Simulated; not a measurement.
# S3Bi8Te8, BLYP: a self-consistent calculation at fixed positions

Program: an electronic-structure code (development build), plane waves with its own PAW datasets. The cell is a crystal's, with a point defect. It was generated, and needn't be a real material.

## Input

Lengths are in Å, energies in eV and positions fractional. Keys for the starting density, mixing and convergence are left out.

```yaml
crystal:
  lattice:
    - [2.059535, -8.540881, 0.151973]
    - [1.93354, -3.968084, -7.692221]
    - [9.129668, 3.930622, -0.10311]
  atoms:
    - { symbol: S, position: [0.978471, 0.981448, 0.96019] }
    - { symbol: S, position: [0.992637, 0.475219, 0.988615] }
    - { symbol: S, position: [0.496551, 0.480407, 0.031905] }
    - { symbol: Bi, position: [0.49662, 0.231426, 0.237539] }
    - { symbol: Bi, position: [0.359128, 0.782756, 0.184608] }
    - { symbol: Bi, position: [0.900884, 0.309768, 0.179726] }
    - { symbol: Bi, position: [0.893162, 0.819978, 0.178766] }
    - { symbol: Bi, position: [0.098527, 0.223333, 0.827742] }
    - { symbol: Bi, position: [0.094496, 0.719215, 0.848046] }
    - { symbol: Bi, position: [0.647915, 0.170295, 0.848341] }
    - { symbol: Bi, position: [0.685499, 0.640595, 0.817346] }
    - { symbol: Te, position: [0.288441, 0.161245, 0.379398] }
    - { symbol: Te, position: [0.233732, 0.603212, 0.394395] }
    - { symbol: Te, position: [0.789667, 0.107554, 0.390516] }
    - { symbol: Te, position: [0.780996, 0.608031, 0.360117] }
    - { symbol: Te, position: [0.210854, 0.357715, 0.631111] }
    - { symbol: Te, position: [0.183687, 0.928638, 0.646816] }
    - { symbol: Te, position: [0.741781, 0.381992, 0.591304] }
    - { symbol: Te, position: [0.728433, 0.918305, 0.648229] }
kpoints:
  mp_grid: { grid: [3, 3, 2], shift: [0.5, 0.0, 0.0] }
magnetization:
  spin_polarized: false
scf:
  occupations: { method: fermi_dirac, width: 0.0162 }
  lower_state_search: "off"
hamiltonian:
  pseudopotentials: { kind: paw }
  xc: blyp
total_charge: 2
basis:
  ecutwfc: 420
```

## Result

- Free energy: -158113.5700 eV per cell, -8321.7668 eV per atom (its zero depends on the PAW datasets)
- Energy extrapolated to zero smearing: -158113.5658 eV per cell
- Valence electrons: 264
- k-points at the start of the run: 10
- Spin: not polarised

Electrons near each atom are the smooth valence density's integral over a sphere (radii in Å: S 1.32, Bi 1.40, Te 1.40). The spheres may overlap, only waves up to 11 Å⁻¹ are summed, and the values aren't ionic charges.

| Atom | Electrons |
|---|---|
| S 1 | 5.37 |
| S 2 | 5.27 |
| S 3 | 5.08 |
| Bi 4 | 12.94 |
| Bi 5 | 12.56 |
| Bi 6 | 12.61 |
| Bi 7 | 12.65 |
| Bi 8 | 12.73 |
| Bi 9 | 12.71 |
| Bi 10 | 12.68 |
| Bi 11 | 12.64 |
| Te 12 | 14.03 |
| Te 13 | 13.93 |
| Te 14 | 14.23 |
| Te 15 | 13.96 |
| Te 16 | 14.04 |
| Te 17 | 13.99 |
| Te 18 | 13.95 |
| Te 19 | 14.03 |

Long-wave Fourier components of the smooth valence density, as its integral over the cell times exp(-iG·r), in electrons:

| h k l | d, Å | Re | Im |
|---|---|---|---|
| 0 0 1 | 9.715 | -21.8 | -0.79 |
| 0 1 0 | 7.758 | -0.55 | -14.0 |
| 1 0 0 | 7.580 | 24.3 | 15.1 |
| 1 1 0 | 7.544 | 4.37 | 9.74 |
| 1 0 -1 | 6.694 | 6.34 | -8.49 |
| 0 1 1 | 6.484 | -1.93 | 18.6 |
| 1 1 -1 | 6.214 | 2.75 | 1.69 |
| 1 1 1 | 5.733 | 16.1 | -6.11 |
| 0 1 -1 | 5.714 | -2.41 | 6.25 |
| 1 0 1 | 5.449 | 6.63 | 17.6 |
| 0 0 2 | 4.858 | -41.3 | 13.7 |
| 1 0 -2 | 4.545 | 5.15 | -5.64 |
| 1 -1 0 | 4.451 | -1.48 | -9.14 |
| 1 2 0 | 4.430 | 6.04 | 32.0 |

This state isn't known to be the ground state.
